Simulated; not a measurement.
# Fe4C4O12, PBE +U: a self-consistent calculation at fixed positions

Program: an electronic-structure code (development build), plane waves with its own PAW datasets. The cell matches entry 9015997 of the Crystallography Open Database, at 1.002 times its volume per atom.

## Input

Lengths are in Å, energies in eV and positions fractional. Keys for the starting density, mixing and convergence are left out.

```yaml
crystal:
  lattice:
    - [2.18486211, 1.26142641, 4.24931915]
    - [-4.36972422, 2.52285282, 8.49863831]
    - [0.0, -2.52286283, 4.24931915]
  atoms:
    - { symbol: Fe, position: [0.0, 0.0, 0.0] }
    - { symbol: Fe, position: [0.0, 0.5, 0.0] }
    - { symbol: Fe, position: [0.5, 0.25, 0.5] }
    - { symbol: Fe, position: [0.5, 0.75, 0.5] }
    - { symbol: C, position: [0.25, 0.125, 0.25] }
    - { symbol: C, position: [0.25, 0.625, 0.25] }
    - { symbol: C, position: [0.75, 0.375, 0.75] }
    - { symbol: C, position: [0.75, 0.875, 0.75] }
    - { symbol: O, position: [0.5385, 0.48075, 0.25] }
    - { symbol: O, position: [0.5385, 0.98075, 0.25] }
    - { symbol: O, position: [0.25, 0.26925, 0.9615] }
    - { symbol: O, position: [0.25, 0.76925, 0.9615] }
    - { symbol: O, position: [0.9615, 0.125, 0.5385] }
    - { symbol: O, position: [0.9615, 0.625, 0.5385] }
    - { symbol: O, position: [0.4615, 0.01925, 0.75] }
    - { symbol: O, position: [0.4615, 0.51925, 0.75] }
    - { symbol: O, position: [0.75, 0.23075, 0.0385] }
    - { symbol: O, position: [0.75, 0.73075, 0.0385] }
    - { symbol: O, position: [0.0385, 0.375, 0.4615] }
    - { symbol: O, position: [0.0385, 0.875, 0.4615] }
kpoints:
  mp_grid: { grid: [5, 3, 5], shift: [0.5, 0.5, 0.5] }
magnetization:
  spin_polarized: true
scf:
  occupations: { method: fermi_dirac }
hamiltonian:
  pseudopotentials: { kind: paw }
  xc: pbe
  hubbard:
    projectors: all-electron-ortho-atomic
    sites: [{ species: Fe, l: d, u_eff: 2.38 }]
basis:
  ecutwfc: 420
```

## Result

- Free energy: -25718.0521 eV per cell, -1285.9026 eV per atom (its zero depends on the PAW datasets)
- Energy extrapolated to zero smearing: -25718.0520 eV per cell
- Valence electrons: 152
- k-points at the start of the run: 24
- Spin: collinear, with every site's spin moment under 0.01 μB

Electrons near each atom are the smooth valence density's integral over a sphere (radii in Å: Fe 1.40, C 1.06, O 0.95). The spheres may overlap, only waves up to 11 Å⁻¹ are summed, and the values aren't ionic charges.

| Atom | Electrons |
|---|---|
| Fe 1 | 17.34 |
| Fe 2 | 17.34 |
| Fe 3 | 17.34 |
| Fe 4 | 17.34 |
| C 5 | 6.33 |
| C 6 | 6.33 |
| C 7 | 6.33 |
| C 8 | 6.33 |
| O 9 | 6.13 |
| O 10 | 6.13 |
| O 11 | 6.13 |
| O 12 | 6.13 |
| O 13 | 6.13 |
| O 14 | 6.13 |
| O 15 | 6.13 |
| O 16 | 6.13 |
| O 17 | 6.13 |
| O 18 | 6.13 |
| O 19 | 6.13 |
| O 20 | 6.13 |

Long-wave Fourier components of the smooth valence density, as its integral over the cell times exp(-iG·r), in electrons:

| h k l | d, Å | Re | Im |
|---|---|---|---|
| 1 0 1 | 3.254 | 29.2 | 0.00 |
| 0 2 1 | 3.254 | 29.2 | 0.00 |
| 1 2 0 | 3.254 | 29.2 | 0.00 |
| 2 2 1 | 2.438 | 54.2 | 0.00 |
| 1 2 2 | 2.438 | 54.2 | 0.00 |
| 1 4 1 | 2.438 | 54.2 | 0.00 |
| 0 2 -1 | 2.185 | 23.4 | 0.00 |
| 1 -2 0 | 2.185 | 23.4 | 0.00 |
| 1 0 -1 | 2.185 | 23.4 | 0.00 |
| 2 4 2 | 2.125 | -8.67 | 0.00 |
| 2 0 1 | 1.943 | -28.2 | 0.00 |
| 1 0 2 | 1.943 | 28.2 | 0.00 |
| 1 4 0 | 1.943 | -28.2 | 0.00 |
| 0 4 1 | 1.943 | 28.2 | 0.00 |

This state isn't known to be the ground state.
